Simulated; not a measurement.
# NaO2, a composed functional: a self-consistent calculation at fixed positions

Program: an electronic-structure code (development build), plane waves with its own PAW datasets. The system is an isolated atom, molecule or cluster in a periodic box.

## Input

Lengths are in Å, energies in eV and positions fractional. Keys for the starting density, mixing and convergence are left out.

```yaml
crystal:
  lattice:
    - [13.57805, 0.0, 0.0]
    - [0.0, 13.57805, 0.0]
    - [0.0, 0.0, 13.57805]
  atoms:
    - { symbol: Na, position: [0.5, 0.5, 0.5] }
    - { symbol: O, position: [0.614621488, 0.5, 0.579516424] }
    - { symbol: O, position: [0.385378512, 0.5, 0.579516424] }
kpoints:
  mp_grid: { grid: [1, 1, 1], shift: [0.0, 0.0, 0.0] }
magnetization:
  spin_polarized: false
scf:
  occupations: { method: fermi_dirac }
  lower_state_search: "off"
hamiltonian:
  pseudopotentials: { kind: paw }
  xc: { exchange: pbe, correlation: pbe }
basis:
  ecutwfc: 420
```

## Result

- Free energy: -2611.2397 eV per cell, -870.4132 eV per atom (its zero depends on the PAW datasets)
- Energy extrapolated to zero smearing: -2610.9771 eV per cell
- Valence electrons: 21
- k-points at the start of the run: 1
- Spin: not polarised

Electrons near each atom are the smooth valence density's integral over a sphere (radii in Å: Na 1.40, O 0.95). The spheres may overlap, only waves up to 11 Å⁻¹ are summed, and the values aren't ionic charges.

| Atom | Electrons |
|---|---|
| Na 1 | 8.92 |
| O 2 | 5.22 |
| O 3 | 5.22 |

Long-wave Fourier components of the smooth valence density, as its integral over the cell times exp(-iG·r), in electrons:

| h k l | d, Å | Re | Im |
|---|---|---|---|
| 0 0 1 | 13.578 | -19.1 | 6.00 |
| 0 1 0 | 13.578 | -20.6 | 0.00 |
| 1 0 0 | 13.578 | -17.6 | 0.00 |
| 0 1 1 | 9.601 | 18.8 | -5.88 |
| 0 1 -1 | 9.601 | 18.8 | 5.88 |
| 1 0 1 | 9.601 | 16.1 | -4.44 |
| 1 0 -1 | 9.601 | 16.1 | 4.44 |
| 1 1 0 | 9.601 | 17.3 | 0.00 |
| 1 -1 0 | 9.601 | 17.3 | 0.00 |
| 1 1 1 | 7.839 | -15.9 | 4.34 |
| 1 1 -1 | 7.839 | -15.9 | -4.34 |
| 1 -1 1 | 7.839 | -15.9 | 4.34 |
| 1 -1 -1 | 7.839 | -15.9 | -4.34 |
| 0 0 2 | 6.789 | 14.3 | -9.92 |

This state isn't known to be the ground state.
